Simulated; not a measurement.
# Ir2Co12B2, PBE: a self-consistent calculation at fixed positions

Program: an electronic-structure code (development build), plane waves with its own PAW datasets. The cell is disordered. It was generated, and needn't be a real material.

## Input

Lengths are in Å, energies in eV and positions fractional. Keys for the starting density, mixing and convergence are left out.

```yaml
crystal:
  lattice:
    - [6.271031, -1.172349, -1.126861]
    - [0.219085, 5.953833, -0.385387]
    - [0.534624, 0.293591, 6.222262]
  atoms:
    - { symbol: Ir, position: [0.347781, 0.367235, 0.402123] }
    - { symbol: Ir, position: [0.254766, 0.82662, 0.570642] }
    - { symbol: Co, position: [0.112409, 0.56903, 0.122009] }
    - { symbol: Co, position: [0.877838, 0.004123, 0.993628] }
    - { symbol: Co, position: [0.521627, 0.009418, 0.318208] }
    - { symbol: Co, position: [0.812195, 0.311536, 0.250088] }
    - { symbol: Co, position: [0.896895, 0.792799, 0.338217] }
    - { symbol: Co, position: [0.742382, 0.585714, 0.959587] }
    - { symbol: B, position: [0.564727, 0.647493, 0.249596] }
    - { symbol: B, position: [0.967845, 0.530364, 0.580085] }
    - { symbol: Co, position: [0.261971, 0.142379, 0.039806] }
    - { symbol: Co, position: [0.255279, 0.455049, 0.783628] }
    - { symbol: Co, position: [0.683691, 0.285602, 0.640137] }
    - { symbol: Co, position: [0.443962, 0.815217, 0.955677] }
    - { symbol: Co, position: [0.020441, 0.151081, 0.558703] }
    - { symbol: Co, position: [0.673082, 0.841682, 0.65208] }
kpoints:
  mp_grid: { grid: [3, 3, 3], shift: [0.0, 0.5, 0.5] }
magnetization:
  spin_polarized: false
scf:
  occupations: { method: fermi_dirac }
  lower_state_search: "off"
hamiltonian:
  pseudopotentials: { kind: paw }
  xc: pbe
basis:
  ecutwfc: 420
```

## Result

- Free energy: -85681.5646 eV per cell, -5355.0978 eV per atom (its zero depends on the PAW datasets)
- Energy extrapolated to zero smearing: -85680.8174 eV per cell
- Valence electrons: 244
- k-points at the start of the run: 14
- Spin: not polarised

Electrons near each atom are the smooth valence density's integral over a sphere (radii in Å: Ir 1.40, Co 1.39, B 1.15). The spheres may overlap, only waves up to 11 Å⁻¹ are summed, and the values aren't ionic charges.

| Atom | Electrons |
|---|---|
| Ir 1 | 15.83 |
| Ir 2 | 15.75 |
| Co 3 | 16.37 |
| Co 4 | 16.32 |
| Co 5 | 16.67 |
| Co 6 | 16.43 |
| Co 7 | 16.67 |
| Co 8 | 16.54 |
| B 9 | 2.54 |
| B 10 | 2.47 |
| Co 11 | 16.33 |
| Co 12 | 16.61 |
| Co 13 | 16.41 |
| Co 14 | 16.64 |
| Co 15 | 16.58 |
| Co 16 | 16.48 |

Long-wave Fourier components of the smooth valence density, as its integral over the cell times exp(-iG·r), in electrons:

| h k l | d, Å | Re | Im |
|---|---|---|---|
| 1 0 0 | 6.387 | 2.05 | 6.43 |
| 0 0 1 | 6.219 | -0.40 | -6.76 |
| 0 1 0 | 5.914 | 10.1 | 1.34 |
| 1 0 -1 | 4.701 | -1.82 | 7.71 |
| 1 -1 0 | 4.667 | -1.72 | 20.0 |
| 0 1 -1 | 4.347 | -4.38 | 19.2 |
| 1 0 1 | 4.245 | 6.28 | -15.8 |
| 0 1 1 | 4.227 | -16.8 | 11.4 |
| 1 1 0 | 4.073 | -14.1 | 3.23 |
| 1 -1 -1 | 3.830 | 26.9 | -12.7 |
| 1 -1 1 | 3.643 | -17.0 | 15.8 |
| 1 1 -1 | 3.546 | -28.8 | -29.0 |
| 1 1 1 | 3.283 | -4.31 | 0.56 |
| 2 0 0 | 3.193 | -34.6 | 14.7 |

This state isn't known to be the ground state.
